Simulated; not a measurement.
# C6N8, r2SCAN: a self-consistent calculation at fixed positions

Program: an electronic-structure code (development build), plane waves with its own PAW datasets. The cell is strained, with displaced atoms. It was generated, and needn't be a real material.

## Input

Lengths are in Å, energies in eV and positions fractional. Keys for the starting density, mixing and convergence are left out.

```yaml
crystal:
  lattice:
    - [0.024988, 3.424799, 3.409358]
    - [3.470143, 0.004733, 3.429613]
    - [3.47327, 3.448181, 0.001606]
  atoms:
    - { symbol: C, position: [0.625781, 0.634985, 0.625168] }
    - { symbol: C, position: [0.117995, 0.61508, 0.634642] }
    - { symbol: C, position: [0.622388, 0.634321, 0.122487] }
    - { symbol: C, position: [0.627085, 0.122728, 0.620057] }
    - { symbol: "N", position: [0.382154, 0.377863, 0.386331] }
    - { symbol: "N", position: [0.38923, 0.863829, 0.866058] }
    - { symbol: "N", position: [0.380594, 0.385001, 0.859985] }
    - { symbol: "N", position: [0.863038, 0.399252, 0.866616] }
    - { symbol: "N", position: [0.855791, 0.382656, 0.380226] }
    - { symbol: "N", position: [0.876668, 0.870708, 0.863621] }
    - { symbol: "N", position: [0.375353, 0.861042, 0.386184] }
    - { symbol: "N", position: [0.865922, 0.863575, 0.397152] }
    - { symbol: C, position: [0.005058, 0.991957, 0.00168] }
    - { symbol: C, position: [0.246937, 0.248167, 0.252881] }
kpoints:
  mp_grid: { grid: [5, 5, 5], shift: [0.5, 0.5, 0.5] }
magnetization:
  spin_polarized: false
scf:
  occupations: { method: fermi_dirac, width: 0.0357 }
  lower_state_search: "off"
hamiltonian:
  pseudopotentials: { kind: paw }
  xc: r2scan
basis:
  ecutwfc: 500
```

## Result

- Free energy: -4563.0605 eV per cell, -325.9329 eV per atom (its zero depends on the PAW datasets)
- Energy extrapolated to zero smearing: -4563.0605 eV per cell
- Valence electrons: 64
- k-points at the start of the run: 63
- Spin: not polarised

Electrons near each atom are the smooth valence density's integral over a sphere (radii in Å: C 1.06, N 1.02). The spheres may overlap, only waves up to 11 Å⁻¹ are summed, and the values aren't ionic charges.

| Atom | Electrons |
|---|---|
| C 1 | 4.34 |
| C 2 | 4.27 |
| C 3 | 4.17 |
| C 4 | 4.20 |
| N 5 | 5.25 |
| N 6 | 5.34 |
| N 7 | 5.24 |
| N 8 | 5.27 |
| N 9 | 5.27 |
| N 10 | 5.28 |
| N 11 | 5.26 |
| N 12 | 5.31 |
| C 13 | 4.32 |
| C 14 | 4.36 |

Long-wave Fourier components of the smooth valence density, as its integral over the cell times exp(-iG·r), in electrons:

| h k l | d, Å | Re | Im |
|---|---|---|---|
| 1 1 1 | 3.981 | -1.86 | -2.12 |
| 0 0 1 | 3.978 | -2.80 | 2.91 |
| 0 1 0 | 3.974 | -2.54 | 2.97 |
| 1 0 0 | 3.943 | -2.27 | 2.32 |
| 0 1 1 | 3.459 | -0.79 | 0.07 |
| 1 0 1 | 3.434 | 0.08 | -0.13 |
| 1 1 0 | 3.419 | -0.24 | -0.06 |
| 1 1 2 | 2.447 | 3.19 | 0.67 |
| 1 2 1 | 2.439 | 3.14 | 0.86 |
| 0 1 -1 | 2.429 | 3.21 | 0.38 |
| 1 -1 0 | 2.427 | 3.15 | -0.38 |
| 1 0 -1 | 2.424 | 3.13 | -0.32 |
| 2 1 1 | 2.416 | 3.09 | 0.18 |
| 1 2 2 | 2.090 | 2.75 | -2.98 |

This state isn't known to be the ground state.
